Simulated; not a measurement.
# B8Na8, r2SCAN: a self-consistent calculation at fixed positions

Program: an electronic-structure code (development build), plane waves with its own PAW datasets. The cell is a known structure type with other elements put in, at an estimated volume. It was generated, and needn't be a real material.

## Input

Lengths are in Å, energies in eV and positions fractional. Keys for the starting density, mixing and convergence are left out.

```yaml
crystal:
  lattice:
    - [0.0, 6.048165, 0.0]
    - [5.615335, -3.024083, 0.0]
    - [-0.643849, 3.024083, -9.005836]
  atoms:
    - { symbol: B, position: [0.35321, 0.93379, 0.81219] }
    - { symbol: B, position: [0.23161, 0.56621, 0.68781] }
    - { symbol: B, position: [0.64679, 0.06621, 0.18781] }
    - { symbol: B, position: [0.76839, 0.43379, 0.31219] }
    - { symbol: B, position: [0.13678, 0.83853, 0.64345] }
    - { symbol: B, position: [0.9417, 0.66147, 0.85655] }
    - { symbol: B, position: [0.86322, 0.16147, 0.35655] }
    - { symbol: B, position: [0.0583, 0.33853, 0.14345] }
    - { symbol: Na, position: [0.68847, 0.34197, 0.64117] }
    - { symbol: Na, position: [0.98767, 0.15803, 0.85883] }
    - { symbol: Na, position: [0.31153, 0.65803, 0.35883] }
    - { symbol: Na, position: [0.01233, 0.84197, 0.14117] }
    - { symbol: Na, position: [0.46282, 0.69074, 0.95332] }
    - { symbol: Na, position: [0.7254, 0.80926, 0.54668] }
    - { symbol: Na, position: [0.53718, 0.30926, 0.04668] }
    - { symbol: Na, position: [0.2746, 0.19074, 0.45332] }
kpoints:
  mp_grid: { grid: [4, 3, 2], shift: [0.0, 0.0, 0.0] }
magnetization:
  spin_polarized: false
scf:
  occupations: { method: fermi_dirac }
  lower_state_search: "off"
hamiltonian:
  pseudopotentials: { kind: paw }
  xc: r2scan
basis:
  ecutwfc: 500
```

## Result

- Free energy: -13143.8487 eV per cell, -821.4905 eV per atom (its zero depends on the PAW datasets)
- Energy extrapolated to zero smearing: -13143.6400 eV per cell
- Valence electrons: 96
- k-points at the start of the run: 14
- Spin: not polarised

Electrons near each atom are the smooth valence density's integral over a sphere (radii in Å: B 1.15, Na 1.40). The spheres may overlap, only waves up to 11 Å⁻¹ are summed, and the values aren't ionic charges.

| Atom | Electrons |
|---|---|
| B 1 | 2.25 |
| B 2 | 2.25 |
| B 3 | 2.25 |
| B 4 | 2.25 |
| B 5 | 2.27 |
| B 6 | 2.27 |
| B 7 | 2.27 |
| B 8 | 2.27 |
| Na 9 | 8.25 |
| Na 10 | 8.25 |
| Na 11 | 8.25 |
| Na 12 | 8.25 |
| Na 13 | 8.29 |
| Na 14 | 8.29 |
| Na 15 | 8.29 |
| Na 16 | 8.29 |

Long-wave Fourier components of the smooth valence density, as its integral over the cell times exp(-iG·r), in electrons:

| h k l | d, Å | Re | Im |
|---|---|---|---|
| 1 -1 1 | 5.152 | -2.96 | 0.00 |
| 1 0 0 | 5.152 | -2.95 | 0.00 |
| 1 0 1 | 5.058 | -5.88 | 0.00 |
| 1 -1 0 | 5.058 | 5.88 | 0.00 |
| 0 1 -1 | 4.916 | -2.61 | 0.00 |
| 0 1 1 | 4.611 | 2.88 | 0.00 |
| 0 0 2 | 4.503 | 11.6 | 0.00 |
| 1 0 -1 | 4.051 | 7.87 | 0.00 |
| 1 -1 2 | 4.051 | -7.90 | 0.00 |
| 1 0 2 | 3.917 | 1.77 | 0.00 |
| 1 -1 -1 | 3.917 | 1.77 | 0.00 |
| 1 -2 1 | 3.162 | -16.5 | 0.00 |
| 1 1 0 | 3.162 | 16.5 | 0.00 |
| 1 -2 0 | 3.097 | 24.1 | 0.00 |

This state isn't known to be the ground state.
